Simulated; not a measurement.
# Sb12Ti7CoCu4, r2SCAN: a self-consistent calculation at fixed positions

Program: an electronic-structure code (development build), plane waves with its own PAW datasets. The cell is a crystal's, with a point defect. It was generated, and needn't be a real material.

## Input

Lengths are in Å, energies in eV and positions fractional. Keys for the starting density, mixing and convergence are left out.

```yaml
crystal:
  lattice:
    - [7.803488, 3.826805, 0.120522]
    - [-0.156117, 7.965843, 0.012722]
    - [4.066526, -0.064044, 8.691274]
  atoms:
    - { symbol: Sb, position: [0.2891, 0.116839, 0.395703] }
    - { symbol: Sb, position: [0.318141, 0.597639, 0.373732] }
    - { symbol: Sb, position: [0.800159, 0.343515, 0.388161] }
    - { symbol: Sb, position: [0.82187, 0.824518, 0.366394] }
    - { symbol: Sb, position: [0.418077, 0.282741, 0.62449] }
    - { symbol: Sb, position: [0.426153, 0.787956, 0.60102] }
    - { symbol: Sb, position: [0.959954, 0.034474, 0.611983] }
    - { symbol: Sb, position: [0.946314, 0.542073, 0.612209] }
    - { symbol: Ti, position: [0.152632, 0.188638, 0.721371] }
    - { symbol: Ti, position: [0.137293, 0.658042, 0.731696] }
    - { symbol: Ti, position: [0.635241, 0.40817, 0.743442] }
    - { symbol: Ti, position: [0.626403, 0.944865, 0.730095] }
    - { symbol: Ti, position: [0.120472, 0.447877, 0.273822] }
    - { symbol: Ti, position: [0.089844, 0.949189, 0.276247] }
    - { symbol: Co, position: [0.627131, 0.184581, 0.263617] }
    - { symbol: Ti, position: [0.608223, 0.692358, 0.285551] }
    - { symbol: Sb, position: [0.252773, 0.118566, 0.992967] }
    - { symbol: Sb, position: [0.237136, 0.607203, 0.016065] }
    - { symbol: Sb, position: [0.759596, 0.382372, 0.997786] }
    - { symbol: Sb, position: [0.780929, 0.879544, 0.986295] }
    - { symbol: Cu, position: [0.996677, 0.012658, 0.005577] }
    - { symbol: Cu, position: [0.01577, 0.494559, 0.010487] }
    - { symbol: Cu, position: [0.504462, 0.272386, 0.985144] }
    - { symbol: Cu, position: [0.497906, 0.745479, 0.991298] }
kpoints:
  mp_grid: { grid: [3, 3, 2], shift: [0.0, 0.5, 0.5] }
magnetization:
  spin_polarized: false
scf:
  occupations: { method: fermi_dirac, width: 0.0136 }
  lower_state_search: "off"
hamiltonian:
  pseudopotentials: { kind: paw }
  xc: r2scan
basis:
  ecutwfc: 500
```

## Result

- Free energy: -127177.2572 eV per cell, -5299.0524 eV per atom (its zero depends on the PAW datasets)
- Energy extrapolated to zero smearing: -127177.2533 eV per cell
- Valence electrons: 357
- k-points at the start of the run: 9
- Spin: not polarised

Electrons near each atom are the smooth valence density's integral over a sphere (radii in Å: Sb 1.40, Ti 1.40, Co 1.39, Cu 1.40). The spheres may overlap, only waves up to 11 Å⁻¹ are summed, and the values aren't ionic charges.

| Atom | Electrons |
|---|---|
| Sb 1 | 13.09 |
| Sb 2 | 13.11 |
| Sb 3 | 13.08 |
| Sb 4 | 13.16 |
| Sb 5 | 13.20 |
| Sb 6 | 13.14 |
| Sb 7 | 13.11 |
| Sb 8 | 13.12 |
| Ti 9 | 10.78 |
| Ti 10 | 10.67 |
| Ti 11 | 10.56 |
| Ti 12 | 10.51 |
| Ti 13 | 10.67 |
| Ti 14 | 10.60 |
| Co 15 | 16.08 |
| Ti 16 | 10.65 |
| Sb 17 | 13.13 |
| Sb 18 | 13.22 |
| Sb 19 | 13.06 |
| Sb 20 | 13.07 |
| Cu 21 | 18.40 |
| Cu 22 | 18.50 |
| Cu 23 | 18.43 |
| Cu 24 | 18.25 |

Long-wave Fourier components of the smooth valence density, as its integral over the cell times exp(-iG·r), in electrons:

| h k l | d, Å | Re | Im |
|---|---|---|---|
| 0 0 1 | 8.631 | 33.2 | -5.08 |
| 1 0 1 | 7.245 | 9.23 | 0.96 |
| 1 0 0 | 7.087 | 3.24 | -2.72 |
| 0 1 0 | 7.054 | -3.79 | -10.3 |
| 1 1 0 | 6.833 | 4.02 | 10.3 |
| 0 1 -1 | 6.143 | -5.77 | -3.24 |
| 1 1 1 | 6.022 | 9.06 | -1.37 |
| 0 1 1 | 4.967 | -2.26 | -1.44 |
| 1 1 -1 | 4.874 | 0.30 | 13.4 |
| 1 0 2 | 4.712 | -2.92 | -18.5 |
| 1 0 -1 | 4.583 | -6.05 | 5.89 |
| 1 -1 1 | 4.440 | 3.75 | 5.67 |
| 0 0 2 | 4.316 | 45.7 | 6.54 |
| 2 1 1 | 4.286 | -4.20 | 8.41 |

This state isn't known to be the ground state.
